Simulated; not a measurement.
# Si4Ir4Ho4, revPBE: a self-consistent calculation at fixed positions

Program: an electronic-structure code (development build), plane waves with its own PAW datasets. The cell is strained, with displaced atoms. It was generated, and needn't be a real material.

## Input

Lengths are in Å, energies in eV and positions fractional. Keys for the starting density, mixing and convergence are left out.

```yaml
crystal:
  lattice:
    - [6.72751, -0.109738, -0.01342]
    - [-0.067644, 4.213555, -0.049735]
    - [-0.014768, -0.088788, 7.636155]
  atoms:
    - { symbol: Si, position: [0.708751, 0.278936, 0.386538] }
    - { symbol: Si, position: [0.807334, 0.723722, 0.886974] }
    - { symbol: Si, position: [0.202752, 0.257779, 0.11878] }
    - { symbol: Si, position: [0.298644, 0.751879, 0.612468] }
    - { symbol: Ir, position: [0.325408, 0.246167, 0.429828] }
    - { symbol: Ir, position: [0.171861, 0.748993, 0.930236] }
    - { symbol: Ir, position: [0.848339, 0.250756, 0.069144] }
    - { symbol: Ir, position: [0.655339, 0.735815, 0.560489] }
    - { symbol: Ho, position: [0.993706, 0.264684, 0.691682] }
    - { symbol: Ho, position: [0.49997, 0.751501, 0.180332] }
    - { symbol: Ho, position: [0.467365, 0.214376, 0.80016] }
    - { symbol: Ho, position: [0.010334, 0.74535, 0.311993] }
kpoints:
  mp_grid: { grid: [3, 4, 3], shift: [0.5, 0.5, 0.5] }
magnetization:
  spin_polarized: false
scf:
  occupations: { method: fermi_dirac }
  lower_state_search: "off"
hamiltonian:
  pseudopotentials: { kind: paw }
  xc: revpbe
basis:
  ecutwfc: 420
```

## Result

- Free energy: -95642.3389 eV per cell, -7970.1949 eV per atom (its zero depends on the PAW datasets)
- Energy extrapolated to zero smearing: -95640.9974 eV per cell
- Valence electrons: 168
- k-points at the start of the run: 18
- Spin: not polarised

Electrons near each atom are the smooth valence density's integral over a sphere (radii in Å: Si 1.40, Ir 1.40, Ho 1.40). The spheres may overlap, only waves up to 11 Å⁻¹ are summed, and the values aren't ionic charges.

| Atom | Electrons |
|---|---|
| Si 1 | 3.62 |
| Si 2 | 3.57 |
| Si 3 | 3.73 |
| Si 4 | 3.75 |
| Ir 5 | 16.07 |
| Ir 6 | 16.11 |
| Ir 7 | 16.07 |
| Ir 8 | 16.08 |
| Ho 9 | 19.09 |
| Ho 10 | 19.05 |
| Ho 11 | 19.10 |
| Ho 12 | 19.09 |

Long-wave Fourier components of the smooth valence density, as its integral over the cell times exp(-iG·r), in electrons:

| h k l | d, Å | Re | Im |
|---|---|---|---|
| 0 0 1 | 7.635 | -0.49 | 0.11 |
| 1 0 0 | 6.725 | 1.15 | -6.33 |
| 1 0 -1 | 5.058 | 0.85 | -0.18 |
| 1 0 1 | 5.035 | 5.05 | -2.33 |
| 0 1 0 | 4.211 | -0.01 | 0.43 |
| 0 0 2 | 3.817 | -12.5 | -1.23 |
| 0 1 -1 | 3.725 | -30.4 | -0.55 |
| 0 1 1 | 3.651 | 35.0 | 3.02 |
| 1 -1 0 | 3.622 | -3.39 | 0.79 |
| 1 1 0 | 3.518 | -6.50 | -5.37 |
| 2 0 0 | 3.362 | 31.9 | 5.37 |
| 1 0 -2 | 3.326 | -26.1 | -0.21 |
| 1 0 2 | 3.313 | 25.0 | 5.60 |
| 1 -1 1 | 3.295 | -28.6 | 1.13 |

This state isn't known to be the ground state.
